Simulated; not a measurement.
# Tl, a composed functional: a self-consistent calculation at fixed positions

Program: an electronic-structure code (development build), plane waves with its own PAW datasets. The system is an isolated atom, molecule or cluster in a periodic box.

## Input

Lengths are in Å, energies in eV and positions fractional. Keys for the starting density, mixing and convergence are left out.

```yaml
crystal:
  lattice:
    - [10.775321, 0.0, 0.0]
    - [0.0, 10.775321, 0.0]
    - [0.0, 0.0, 10.775321]
  atoms:
    - { symbol: Tl, position: [0.5, 0.5, 0.5], spin: 1.0 }
kpoints:
  mp_grid: { grid: [1, 1, 1], shift: [0.0, 0.0, 0.0] }
magnetization:
  spin_polarized: true
scf:
  occupations: { method: fermi_dirac }
hamiltonian:
  pseudopotentials: { kind: paw }
  xc: { exchange: { slater: 0.5, pbe: 0.5 }, correlation: pbe }
basis:
  ecutwfc: 420
```

## Result

- Free energy: -11244.8111 eV per cell, -11244.8111 eV per atom (its zero depends on the PAW datasets)
- Energy extrapolated to zero smearing: -11244.7153 eV per cell
- Valence electrons: 13
- k-points at the start of the run: 1
- Spin: collinear
- Total spin moment of the cell: about 1.0 μB

Electrons near each atom are the smooth valence density's integral over a sphere (radii in Å: Tl 1.40). The spheres may overlap, only waves up to 11 Å⁻¹ are summed, and the values aren't ionic charges. The spin moments are the program's own, from other spheres that don't overlap.

| Atom | Electrons | Spin moment, μB |
|---|---|---|
| Tl 1 | 11.15 | 0.99 |

Long-wave Fourier components of the smooth valence density, as its integral over the cell times exp(-iG·r), in electrons:

| h k l | d, Å | Re | Im |
|---|---|---|---|
| 0 0 1 | 10.775 | -12.2 | 0.00 |
| 0 1 0 | 10.775 | -12.2 | 0.00 |
| 1 0 0 | 10.775 | -12.2 | 0.00 |
| 0 1 1 | 7.619 | 11.5 | 0.00 |
| 0 1 -1 | 7.619 | 11.5 | 0.00 |
| 1 0 1 | 7.619 | 11.5 | 0.00 |
| 1 0 -1 | 7.619 | 11.5 | 0.00 |
| 1 1 0 | 7.619 | 11.5 | 0.00 |
| 1 -1 0 | 7.619 | 11.5 | 0.00 |
| 1 1 1 | 6.221 | -10.9 | 0.00 |
| 1 1 -1 | 6.221 | -10.9 | 0.00 |
| 1 -1 1 | 6.221 | -10.9 | 0.00 |
| 1 -1 -1 | 6.221 | -10.9 | 0.00 |
| 0 0 2 | 5.388 | 10.4 | 0.00 |

This state isn't known to be the ground state.
